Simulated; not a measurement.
# B2Tm2Ta6, PBE: a self-consistent calculation at fixed positions

Program: an electronic-structure code (development build), plane waves with its own PAW datasets. The cell is a known structure type with other elements put in, at an estimated volume. It was generated, and needn't be a real material.

## Input

Lengths are in Å, energies in eV and positions fractional. Keys for the starting density, mixing and convergence are left out.

```yaml
crystal:
  lattice:
    - [8.8085222, 0.0, 0.0]
    - [0.0, 4.4042611, 0.0]
    - [0.0, 0.0, 4.4042611]
  atoms:
    - { symbol: B, position: [0.25, 0.5, 0.5] }
    - { symbol: B, position: [0.75, 0.5, 0.5] }
    - { symbol: Tm, position: [0.0, 0.0, 0.0], spin: 1.26 }
    - { symbol: Tm, position: [0.5, 0.0, 0.0], spin: -1.26 }
    - { symbol: Ta, position: [0.0, 0.5, 0.5] }
    - { symbol: Ta, position: [0.5, 0.5, 0.5] }
    - { symbol: Ta, position: [0.25, 0.0, 0.5] }
    - { symbol: Ta, position: [0.75, 0.0, 0.5] }
    - { symbol: Ta, position: [0.25, 0.5, 0.0] }
    - { symbol: Ta, position: [0.75, 0.5, 0.0] }
kpoints:
  mp_grid: { grid: [2, 4, 4], shift: [0.5, 0.5, 0.5] }
magnetization:
  spin_polarized: true
scf:
  occupations: { method: cold, width: 0.2582 }
  lower_state_search: "off"
hamiltonian:
  pseudopotentials: { kind: paw }
  xc: pbe
basis:
  ecutwfc: 420
```

## Result

- Free energy: -85725.9434 eV per cell, -8572.5943 eV per atom (its zero depends on the PAW datasets)
- Valence electrons: 130
- Spin: collinear
- Total spin moment of the cell: about 0.0 μB

Electrons near each atom are the smooth valence density's integral over a sphere (radii in Å: B 1.15, Tm 1.40, Ta 1.40). The spheres may overlap, only waves up to 11 Å⁻¹ are summed, and the values aren't ionic charges. The spin moments are the program's own, from other spheres that don't overlap.

| Atom | Electrons | Spin moment, μB |
|---|---|---|
| B 1 | 3.53 | 0.00 |
| B 2 | 3.53 | 0.00 |
| Tm 3 | 21.09 | 1.50 |
| Tm 4 | 21.09 | -1.50 |
| Ta 5 | 11.37 | 0.01 |
| Ta 6 | 11.37 | -0.01 |
| Ta 7 | 11.37 | 0.00 |
| Ta 8 | 11.37 | 0.00 |
| Ta 9 | 11.37 | 0.00 |
| Ta 10 | 11.37 | 0.00 |

Long-wave Fourier components of the smooth valence density, as its integral over the cell times exp(-iG·r), in electrons:

| h k l | d, Å | Re | Im |
|---|---|---|---|
| 0 0 1 | 4.404 | 14.7 | 0.00 |
| 0 1 0 | 4.404 | 14.7 | 0.00 |
| 2 0 0 | 4.404 | 14.7 | 0.00 |
| 0 1 1 | 3.114 | 21.7 | 0.00 |
| 0 1 -1 | 3.114 | 21.7 | 0.00 |
| 2 0 1 | 3.114 | 21.7 | 0.00 |
| 2 0 -1 | 3.114 | 21.7 | 0.00 |
| 2 1 0 | 3.114 | 21.7 | 0.00 |
| 2 -1 0 | 3.114 | 21.7 | 0.00 |
| 2 1 1 | 2.543 | 57.3 | 0.00 |
| 2 1 -1 | 2.543 | 57.3 | 0.00 |
| 2 -1 1 | 2.543 | 57.3 | 0.00 |
| 2 -1 -1 | 2.543 | 57.3 | 0.00 |
| 0 0 2 | 2.202 | 51.4 | 0.00 |

This state isn't known to be the ground state. An open f shell has many self-consistent states, and a run often ends in a higher one.
